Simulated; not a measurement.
# Sr2Sb4O12, r2SCAN: a self-consistent calculation at fixed positions

Program: an electronic-structure code (development build), plane waves with its own PAW datasets. The cell is strained, with displaced atoms. It was generated, and needn't be a real material.

## Input

Lengths are in Å, energies in eV and positions fractional. Keys for the starting density, mixing and convergence are left out.

```yaml
crystal:
  lattice:
    - [2.711501, 4.669639, -5.397554]
    - [-2.66897, 4.66005, 0.012736]
    - [2.663299, 4.671743, 5.375663]
  atoms:
    - { symbol: Sr, position: [0.00528, 0.001621, 0.002593] }
    - { symbol: Sr, position: [0.49967, 0.002678, 0.4964] }
    - { symbol: Sb, position: [0.418267, 0.327204, 0.919198] }
    - { symbol: Sb, position: [0.918596, 0.337671, 0.415996] }
    - { symbol: Sb, position: [0.083585, 0.668221, 0.577177] }
    - { symbol: Sb, position: [0.579077, 0.668442, 0.08537] }
    - { symbol: O, position: [0.036616, 0.620961, 0.342047] }
    - { symbol: O, position: [0.540222, 0.615008, 0.841747] }
    - { symbol: O, position: [0.34484, 0.383436, 0.649522] }
    - { symbol: O, position: [0.8538, 0.385724, 0.152869] }
    - { symbol: O, position: [0.156928, 0.00345, 0.464591] }
    - { symbol: O, position: [0.66261, 0.997814, 0.961437] }
    - { symbol: O, position: [0.149321, 0.628483, 0.84178] }
    - { symbol: O, position: [0.650876, 0.613866, 0.344794] }
    - { symbol: O, position: [0.46028, 0.386864, 0.155579] }
    - { symbol: O, position: [0.958901, 0.378471, 0.655918] }
    - { symbol: O, position: [0.346112, 0.000169, 0.041258] }
    - { symbol: O, position: [0.840573, 0.006581, 0.537037] }
kpoints:
  mp_grid: { grid: [3, 4, 3], shift: [0.5, 0.5, 0.5] }
magnetization:
  spin_polarized: false
scf:
  occupations: { method: fermi_dirac }
  lower_state_search: "off"
hamiltonian:
  pseudopotentials: { kind: paw }
  xc: r2scan
basis:
  ecutwfc: 500
```

## Result

- Free energy: -39935.2717 eV per cell, -2218.6262 eV per atom (its zero depends on the PAW datasets)
- Energy extrapolated to zero smearing: -39935.2717 eV per cell
- Valence electrons: 152
- k-points at the start of the run: 18
- Spin: not polarised

Electrons near each atom are the smooth valence density's integral over a sphere (radii in Å: Sr 1.40, Sb 1.40, O 0.95). The spheres may overlap, only waves up to 11 Å⁻¹ are summed, and the values aren't ionic charges.

| Atom | Electrons |
|---|---|
| Sr 1 | 7.94 |
| Sr 2 | 7.94 |
| Sb 3 | 13.92 |
| Sb 4 | 14.09 |
| Sb 5 | 13.98 |
| Sb 6 | 14.02 |
| O 7 | 5.85 |
| O 8 | 5.78 |
| O 9 | 5.80 |
| O 10 | 5.79 |
| O 11 | 5.82 |
| O 12 | 5.78 |
| O 13 | 5.77 |
| O 14 | 5.83 |
| O 15 | 5.83 |
| O 16 | 5.81 |
| O 17 | 5.85 |
| O 18 | 5.79 |

Long-wave Fourier components of the smooth valence density, as its integral over the cell times exp(-iG·r), in electrons:

| h k l | d, Å | Re | Im |
|---|---|---|---|
| 1 0 0 | 7.069 | 0.20 | -0.34 |
| 0 0 1 | 7.016 | -0.47 | -1.12 |
| 1 0 -1 | 5.386 | -55.7 | 0.02 |
| 0 1 1 | 4.815 | 1.08 | 0.80 |
| 1 1 0 | 4.797 | -0.01 | -0.45 |
| 1 1 1 | 4.665 | -19.1 | 0.33 |
| 1 0 1 | 4.653 | -20.0 | 0.21 |
| 0 1 0 | 4.637 | -19.0 | -0.08 |
| 2 0 0 | 3.534 | 34.3 | 0.04 |
| 1 -1 -1 | 3.528 | 33.2 | -0.15 |
| 0 1 2 | 3.527 | 33.5 | -0.68 |
| 2 1 0 | 3.526 | 32.6 | -0.56 |
| 0 0 2 | 3.508 | 33.6 | -0.37 |
| 1 1 -1 | 3.501 | 32.9 | -0.92 |

This state isn't known to be the ground state.
